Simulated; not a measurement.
# TiInPd2, r2SCAN: a self-consistent calculation at fixed positions

Program: an electronic-structure code (development build), plane waves with its own PAW datasets. The cell is a known structure type with other elements put in, at an estimated volume. It was generated, and needn't be a real material.

## Input

Lengths are in Å, energies in eV and positions fractional. Keys for the starting density, mixing and convergence are left out.

```yaml
crystal:
  lattice:
    - [0.0, 3.150482, 3.150482]
    - [3.150482, 0.0, 3.150482]
    - [3.150482, 3.150482, 0.0]
  atoms:
    - { symbol: Ti, position: [0.5, 0.5, 0.5] }
    - { symbol: In, position: [0.0, 0.0, 0.0] }
    - { symbol: Pd, position: [0.25, 0.25, 0.25] }
    - { symbol: Pd, position: [0.75, 0.75, 0.75] }
kpoints:
  mp_grid: { grid: [5, 5, 5], shift: [0.0, 0.0, 0.0] }
magnetization:
  spin_polarized: false
scf:
  occupations: { method: fermi_dirac, width: 0.0124 }
  lower_state_search: "off"
hamiltonian:
  pseudopotentials: { kind: paw }
  xc: r2scan
basis:
  ecutwfc: 500
```

## Result

- Free energy: -22090.0803 eV per cell, -5522.5201 eV per atom (its zero depends on the PAW datasets)
- Energy extrapolated to zero smearing: -22090.0780 eV per cell
- Valence electrons: 61
- k-points at the start of the run: 10
- Spin: not polarised

Electrons near each atom are the smooth valence density's integral over a sphere (radii in Å: Ti 1.40, In 1.40, Pd 1.40). The spheres may overlap, only waves up to 11 Å⁻¹ are summed, and the values aren't ionic charges.

| Atom | Electrons |
|---|---|
| Ti 1 | 10.85 |
| In 2 | 11.76 |
| Pd 3 | 17.53 |
| Pd 4 | 17.53 |

Long-wave Fourier components of the smooth valence density, as its integral over the cell times exp(-iG·r), in electrons:

| h k l | d, Å | Re | Im |
|---|---|---|---|
| 0 0 1 | 3.638 | 0.49 | 0.00 |
| 0 1 0 | 3.638 | 0.49 | 0.00 |
| 1 0 0 | 3.638 | 0.49 | 0.00 |
| 1 1 1 | 3.638 | 0.49 | 0.00 |
| 0 1 1 | 3.151 | -8.86 | 0.00 |
| 1 0 1 | 3.151 | -8.86 | 0.00 |
| 1 1 0 | 3.151 | -8.86 | 0.00 |
| 0 1 -1 | 2.228 | 28.1 | 0.00 |
| 1 0 -1 | 2.228 | 28.1 | 0.00 |
| 1 1 2 | 2.228 | 28.1 | 0.00 |
| 1 2 1 | 2.228 | 28.1 | 0.00 |
| 1 -1 0 | 2.228 | 28.1 | 0.00 |
| 2 1 1 | 2.228 | 28.1 | 0.00 |
| 0 1 2 | 1.900 | -0.06 | 0.00 |

This state isn't known to be the ground state.
